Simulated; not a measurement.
# S6PdTa2Sb4Pb2Au2, PBE: a self-consistent calculation at fixed positions

Program: an electronic-structure code (development build), plane waves with its own PAW datasets. The cell is a stack of two films. It was generated, and needn't be a real material.

## Input

Lengths are in Å, energies in eV and positions fractional. Keys for the starting density, mixing and convergence are left out.

```yaml
crystal:
  lattice:
    - [9.466711, -0.081955, -0.028976]
    - [-0.599352, -5.12363, -0.091572]
    - [-0.024113, 0.140484, 7.93198]
  atoms:
    - { symbol: S, position: [0.75649, 0.594998, 0.394338] }
    - { symbol: S, position: [0.226291, 0.047307, 0.393384] }
    - { symbol: Pd, position: [0.988187, 0.815839, 0.385099] }
    - { symbol: S, position: [0.103459, 0.54875, 0.29381] }
    - { symbol: S, position: [0.828154, 0.240958, 0.041328] }
    - { symbol: Ta, position: [0.240831, 0.824157, 0.089546] }
    - { symbol: Ta, position: [0.672506, 0.932951, 0.254458] }
    - { symbol: S, position: [0.506312, 0.109215, 0.110419] }
    - { symbol: S, position: [0.434822, 0.637283, 0.226379] }
    - { symbol: Sb, position: [0.51915, 0.803401, 0.865092] }
    - { symbol: Sb, position: [0.89717, 0.311193, 0.599685] }
    - { symbol: Pb, position: [0.470005, 0.262321, 0.61744] }
    - { symbol: Pb, position: [0.946861, 0.811185, 0.861074] }
    - { symbol: Sb, position: [0.22222, 0.809085, 0.604643] }
    - { symbol: Sb, position: [0.190673, 0.281607, 0.856477] }
    - { symbol: Au, position: [0.701419, 0.807462, 0.612889] }
    - { symbol: Au, position: [0.699779, 0.307345, 0.860935] }
kpoints:
  mp_grid: { grid: [2, 4, 3], shift: [0.0, 0.0, 0.0] }
magnetization:
  spin_polarized: false
scf:
  occupations: { method: fermi_dirac }
  lower_state_search: "off"
hamiltonian:
  pseudopotentials: { kind: paw }
  xc: pbe
basis:
  ecutwfc: 420
```

## Result

- Free energy: -108291.9474 eV per cell, -6370.1146 eV per atom (its zero depends on the PAW datasets)
- Energy extrapolated to zero smearing: -108291.7901 eV per cell
- Valence electrons: 206
- k-points at the start of the run: 14
- Spin: not polarised

Electrons near each atom are the smooth valence density's integral over a sphere (radii in Å: S 1.32, Pd 1.40, Ta 1.40, Sb 1.40, Pb 1.40, Au 1.40). The spheres may overlap, only waves up to 11 Å⁻¹ are summed, and the values aren't ionic charges.

| Atom | Electrons |
|---|---|
| S 1 | 5.87 |
| S 2 | 5.65 |
| Pd 3 | 17.78 |
| S 4 | 5.83 |
| S 5 | 6.02 |
| Ta 6 | 10.99 |
| Ta 7 | 11.24 |
| S 8 | 5.56 |
| S 9 | 5.33 |
| Sb 10 | 13.13 |
| Sb 11 | 12.97 |
| Pb 12 | 11.98 |
| Pb 13 | 11.96 |
| Sb 14 | 13.35 |
| Sb 15 | 13.01 |
| Au 16 | 18.15 |
| Au 17 | 18.37 |

Long-wave Fourier components of the smooth valence density, as its integral over the cell times exp(-iG·r), in electrons:

| h k l | d, Å | Re | Im |
|---|---|---|---|
| 1 0 0 | 9.412 | 2.98 | 18.8 |
| 0 0 1 | 7.928 | -10.5 | 29.6 |
| 1 0 -1 | 6.094 | -3.17 | 2.39 |
| 1 0 1 | 6.034 | -26.3 | -14.0 |
| 0 1 0 | 5.126 | 21.3 | 24.3 |
| 1 -1 0 | 4.721 | -10.5 | -10.9 |
| 2 0 0 | 4.706 | -14.4 | -16.5 |
| 0 1 -1 | 4.377 | -22.0 | -8.25 |
| 1 1 0 | 4.311 | 2.14 | 5.79 |
| 0 1 1 | 4.236 | 18.8 | -22.8 |
| 1 -1 1 | 4.107 | -14.6 | 14.1 |
| 2 0 -1 | 4.065 | -5.17 | 1.30 |
| 2 0 1 | 4.029 | -1.30 | -15.4 |
| 1 -1 -1 | 4.007 | -11.2 | 8.47 |

This state isn't known to be the ground state.
